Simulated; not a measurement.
# Bi2MoNaF6, PBE: a self-consistent calculation at fixed positions

Program: an electronic-structure code (development build), plane waves with its own PAW datasets. The cell is a known structure type with other elements put in, then strained and with its atoms displaced. It was generated, and needn't be a real material.

## Input

Lengths are in Å, energies in eV and positions fractional. Keys for the starting density, mixing and convergence are left out.

```yaml
crystal:
  lattice:
    - [0.032413, 4.146313, 4.171021]
    - [4.116016, 0.037414, 4.16602]
    - [4.12035, 4.145646, 0.03308]
  atoms:
    - { symbol: Bi, position: [0.246449, 0.250899, 0.251227] }
    - { symbol: Bi, position: [0.75834, 0.742031, 0.763248] }
    - { symbol: Mo, position: [0.005267, 0.002858, 0.998748] }
    - { symbol: Na, position: [0.510702, 0.481603, 0.509355] }
    - { symbol: F, position: [0.758118, 0.244357, 0.242914] }
    - { symbol: F, position: [0.251382, 0.755602, 0.220652] }
    - { symbol: F, position: [0.221811, 0.764484, 0.771227] }
    - { symbol: F, position: [0.755983, 0.239896, 0.770122] }
    - { symbol: F, position: [0.23836, 0.242557, 0.77002] }
    - { symbol: F, position: [0.772723, 0.764353, 0.22487] }
kpoints:
  mp_grid: { grid: [4, 4, 4], shift: [0.5, 0.5, 0.0] }
magnetization:
  spin_polarized: false
scf:
  occupations: { method: fermi_dirac }
  lower_state_search: "off"
hamiltonian:
  pseudopotentials: { kind: paw }
  xc: pbe
basis:
  ecutwfc: 420
```

## Result

- Free energy: -36083.3840 eV per cell, -3608.3384 eV per atom (its zero depends on the PAW datasets)
- Energy extrapolated to zero smearing: -36083.2012 eV per cell
- Valence electrons: 95
- k-points at the start of the run: 32
- Spin: not polarised

Electrons near each atom are the smooth valence density's integral over a sphere (radii in Å: Bi 1.40, Mo 1.40, Na 1.40, F 0.96). The spheres may overlap, only waves up to 11 Å⁻¹ are summed, and the values aren't ionic charges.

| Atom | Electrons |
|---|---|
| Bi 1 | 12.63 |
| Bi 2 | 12.63 |
| Mo 3 | 13.43 |
| Na 4 | 8.74 |
| F 5 | 6.73 |
| F 6 | 6.73 |
| F 7 | 6.74 |
| F 8 | 6.73 |
| F 9 | 6.74 |
| F 10 | 6.73 |

Long-wave Fourier components of the smooth valence density, as its integral over the cell times exp(-iG·r), in electrons:

| h k l | d, Å | Re | Im |
|---|---|---|---|
| 1 1 1 | 4.805 | 4.27 | -0.35 |
| 1 0 0 | 4.755 | 6.68 | 0.21 |
| 0 0 1 | 4.754 | 8.56 | 0.53 |
| 0 1 0 | 4.747 | 4.57 | -1.17 |
| 1 1 0 | 4.152 | 9.10 | 0.71 |
| 1 0 1 | 4.127 | 9.15 | -0.03 |
| 0 1 1 | 4.102 | 9.03 | 2.12 |
| 2 1 1 | 2.940 | 18.7 | -0.49 |
| 1 2 1 | 2.928 | 18.6 | 1.43 |
| 1 1 2 | 2.922 | 18.8 | -2.17 |
| 0 1 -1 | 2.914 | 18.7 | 2.71 |
| 1 0 -1 | 2.908 | 18.9 | -1.05 |
| 1 -1 0 | 2.896 | 18.4 | -2.58 |
| 2 2 1 | 2.513 | -0.47 | -0.65 |

This state isn't known to be the ground state.
